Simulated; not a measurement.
# Ga2CdS4, r2SCAN with spin-orbit coupling: a self-consistent calculation at fixed positions

Program: an electronic-structure code (development build), plane waves with its own PAW datasets. The cell matches entry 1537372 of the Crystallography Open Database, at 1.040 times its volume per atom.

## Input

Lengths are in Å, energies in eV and positions fractional. Keys for the starting density, mixing and convergence are left out.

```yaml
crystal:
  lattice:
    - [0.0, 5.649277, 0.0]
    - [5.649277, 0.0, 0.0]
    - [2.824638, 2.824638, -5.103194]
  atoms:
    - { symbol: Ga, position: [0.5, 0.5, 0.0] }
    - { symbol: Ga, position: [0.75, 0.25, 0.5] }
    - { symbol: Cd, position: [0.0, 0.0, 0.0] }
    - { symbol: S, position: [0.4, 0.41, 0.72] }
    - { symbol: S, position: [0.59, 0.12, 0.28] }
    - { symbol: S, position: [0.88, 0.87, 0.72] }
    - { symbol: S, position: [0.13, 0.6, 0.28] }
kpoints:
  mp_grid: { grid: [4, 4, 4], shift: [0.0, 0.0, 0.0] }
magnetization:
  noncollinear: true
  spin_orbit: true
scf:
  occupations: { method: fermi_dirac }
hamiltonian:
  pseudopotentials: { kind: paw_fr }
  xc: r2scan
basis:
  ecutwfc: 500
```

## Result

- Free energy: -19463.5314 eV per cell, -2780.5045 eV per atom (its zero depends on the PAW datasets)
- Energy extrapolated to zero smearing: -19463.5314 eV per cell
- Valence electrons: 70
- k-points at the start of the run: 14
- Spin: spinor wavefunctions, with every site's spin moment under 0.01 μB

Electrons near each atom are the smooth valence density's integral over a sphere (radii in Å: Ga 1.40, Cd 1.40, S 1.32). The spheres may overlap, only waves up to 11 Å⁻¹ are summed, and the values aren't ionic charges.

| Atom | Electrons |
|---|---|
| Ga 1 | 12.07 |
| Ga 2 | 12.17 |
| Cd 3 | 18.70 |
| S 4 | 5.35 |
| S 5 | 5.35 |
| S 6 | 5.35 |
| S 7 | 5.35 |

Long-wave Fourier components of the smooth valence density, as its integral over the cell times exp(-iG·r), in electrons:

| h k l | d, Å | Re | Im |
|---|---|---|---|
| 0 0 1 | 5.103 | 13.6 | 0.00 |
| 0 1 1 | 4.943 | 4.84 | 10.5 |
| 1 0 1 | 4.943 | 4.84 | -10.5 |
| 0 1 0 | 4.943 | 4.84 | -10.5 |
| 1 0 0 | 4.943 | 4.84 | 10.5 |
| 1 1 1 | 3.995 | 15.7 | 0.00 |
| 1 -1 0 | 3.995 | 15.7 | 0.00 |
| 1 1 2 | 3.146 | 32.3 | -11.2 |
| 1 1 0 | 3.146 | 32.3 | 11.2 |
| 1 -1 1 | 3.146 | 32.3 | 11.2 |
| 1 -1 -1 | 3.146 | 32.3 | -11.2 |
| 0 1 2 | 2.914 | 5.18 | -8.89 |
| 0 1 -1 | 2.914 | 5.18 | 8.89 |
| 1 0 2 | 2.914 | 5.18 | 8.89 |

This state isn't known to be the ground state.
